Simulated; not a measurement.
# Ru2LiO6Ag3, a composed functional: a self-consistent calculation at fixed positions

Program: an electronic-structure code (development build), plane waves with its own PAW datasets. The cell is strained, with displaced atoms. It was generated, and needn't be a real material.

## Input

Lengths are in Å, energies in eV and positions fractional. Keys for the starting density, mixing and convergence are left out.

```yaml
crystal:
  lattice:
    - [2.685517, 4.531716, 0.032812]
    - [2.629289, -4.499196, 0.01447]
    - [1.741112, -0.001752, -6.298353]
  atoms:
    - { symbol: Ru, position: [0.369303, 0.688871, 0.010688] }
    - { symbol: Ru, position: [0.674265, 0.357193, 0.975959] }
    - { symbol: Li, position: [0.990005, 0.973366, 0.00758] }
    - { symbol: O, position: [0.383827, 0.406815, 0.837313] }
    - { symbol: O, position: [0.627173, 0.619694, 0.143547] }
    - { symbol: O, position: [0.740882, 0.09001, 0.835629] }
    - { symbol: O, position: [0.928988, 0.283177, 0.14005] }
    - { symbol: O, position: [0.285212, 0.915855, 0.144201] }
    - { symbol: O, position: [0.06572, 0.685641, 0.845422] }
    - { symbol: Ag, position: [0.797926, 0.195189, 0.492433] }
    - { symbol: Ag, position: [0.154106, 0.796112, 0.494277] }
    - { symbol: Ag, position: [0.471327, 0.49053, 0.484717] }
kpoints:
  mp_grid: { grid: [4, 4, 3], shift: [0.5, 0.5, 0.0] }
magnetization:
  spin_polarized: false
scf:
  occupations: { method: methfessel_paxton, width: 0.0824 }
  lower_state_search: "off"
hamiltonian:
  pseudopotentials: { kind: paw }
  xc: { exchange: r2scan, correlation: pbe }
basis:
  ecutwfc: 500
```

## Result

- Free energy: -38200.9745 eV per cell, -3183.4145 eV per atom (its zero depends on the PAW datasets)
- Energy extrapolated to zero smearing: -38200.9736 eV per cell
- Valence electrons: 128
- k-points at the start of the run: 24
- Spin: not polarised

Electrons near each atom are the smooth valence density's integral over a sphere (radii in Å: Ru 1.40, Li 1.40, O 0.95, Ag 1.40). The spheres may overlap, only waves up to 11 Å⁻¹ are summed, and the values aren't ionic charges.

| Atom | Electrons |
|---|---|
| Ru 1 | 16.14 |
| Ru 2 | 15.91 |
| Li 3 | 3.71 |
| O 4 | 5.71 |
| O 5 | 5.84 |
| O 6 | 5.73 |
| O 7 | 5.67 |
| O 8 | 5.82 |
| O 9 | 5.74 |
| Ag 10 | 18.01 |
| Ag 11 | 18.00 |
| Ag 12 | 18.01 |

Long-wave Fourier components of the smooth valence density, as the integral over the cell of the density times exp(-iG·r), in electrons:

| h k l | d, Å | Re | Im |
|---|---|---|---|
| 0 0 1 | 6.314 | -1.30 | -0.89 |
| 1 -1 0 | 4.515 | -18.1 | 0.36 |
| 1 0 0 | 4.489 | -13.0 | 1.93 |
| 0 1 0 | 4.439 | -18.2 | 1.63 |
| 1 0 1 | 4.119 | -10.0 | 3.89 |
| 0 1 1 | 4.090 | -1.61 | 1.91 |
| 1 -1 -1 | 3.679 | -3.73 | 2.40 |
| 1 -1 1 | 3.666 | -1.56 | 0.18 |
| 1 0 -1 | 3.324 | -6.48 | 1.72 |
| 0 1 -1 | 3.299 | -7.71 | 3.79 |
| 0 0 2 | 3.157 | 51.0 | 5.12 |
| 1 0 2 | 2.906 | -11.5 | -0.96 |
| 0 1 2 | 2.899 | -5.96 | -2.61 |
| 1 1 1 | 2.626 | -31.0 | -12.7 |

This state isn't known to be the ground state.
